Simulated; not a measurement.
# Cs2Cu4O4, BLYP: a self-consistent calculation at fixed positions

Program: an electronic-structure code (development build), plane waves with its own PAW datasets. The cell is a known structure type with other elements put in, at an estimated volume. It was generated, and needn't be a real material.

## Input

Lengths are in Å, energies in eV and positions fractional. Keys for the starting density, mixing and convergence are left out.

```yaml
crystal:
  lattice:
    - [0.0, 5.988951, 0.0]
    - [5.988951, 0.0, 0.0]
    - [2.994475, 2.994475, -5.26676]
  atoms:
    - { symbol: Cs, position: [0.875, 0.125, 0.75] }
    - { symbol: Cs, position: [0.125, 0.875, 0.25] }
    - { symbol: Cu, position: [0.5, 0.5, 0.0] }
    - { symbol: Cu, position: [0.5, 0.0, 0.5] }
    - { symbol: Cu, position: [0.0, 0.5, 0.0] }
    - { symbol: Cu, position: [0.5, 0.5, 0.5] }
    - { symbol: O, position: [0.385, 0.135, 0.73] }
    - { symbol: O, position: [0.135, 0.385, 0.23] }
    - { symbol: O, position: [0.615, 0.865, 0.27] }
    - { symbol: O, position: [0.865, 0.615, 0.77] }
kpoints:
  mp_grid: { grid: [4, 4, 4], shift: [0.0, 0.0, 0.5] }
magnetization:
  spin_polarized: false
scf:
  occupations: { method: fermi_dirac }
  lower_state_search: "off"
hamiltonian:
  pseudopotentials: { kind: paw }
  xc: blyp
basis:
  ecutwfc: 420
```

## Result

- Free energy: -40190.4212 eV per cell, -4019.0421 eV per atom (its zero depends on the PAW datasets)
- Energy extrapolated to zero smearing: -40190.2499 eV per cell
- Valence electrons: 118
- k-points at the start of the run: 11
- Spin: not polarised

Electrons near each atom are the smooth valence density's integral over a sphere (radii in Å: Cs 1.40, Cu 1.40, O 0.95). The spheres may overlap, only waves up to 11 Å⁻¹ are summed, and the values aren't ionic charges.

| Atom | Electrons |
|---|---|
| Cs 1 | 6.79 |
| Cs 2 | 6.79 |
| Cu 3 | 18.56 |
| Cu 4 | 18.56 |
| Cu 5 | 18.56 |
| Cu 6 | 18.56 |
| O 7 | 5.56 |
| O 8 | 5.56 |
| O 9 | 5.56 |
| O 10 | 5.56 |

Long-wave Fourier components of the smooth valence density, as its integral over the cell times exp(-iG·r), in electrons:

| h k l | d, Å | Re | Im |
|---|---|---|---|
| 0 1 0 | 5.206 | -26.6 | 0.00 |
| 1 0 1 | 5.206 | 26.6 | 0.00 |
| 0 1 1 | 5.206 | -26.6 | 0.00 |
| 1 0 0 | 5.206 | -26.6 | 0.00 |
| 1 1 2 | 3.300 | 11.6 | 0.00 |
| 1 -1 1 | 3.300 | 11.6 | 0.00 |
| 1 1 0 | 3.300 | -11.6 | 0.00 |
| 1 -1 -1 | 3.300 | -11.6 | 0.00 |
| 1 0 2 | 3.029 | -35.8 | 0.00 |
| 0 1 2 | 3.029 | -35.8 | 0.00 |
| 0 1 -1 | 3.029 | -35.8 | 0.00 |
| 1 0 -1 | 3.029 | 35.8 | 0.00 |
| 0 2 1 | 2.994 | 24.0 | 0.00 |
| 2 0 1 | 2.994 | -24.0 | 0.00 |

This state isn't known to be the ground state.
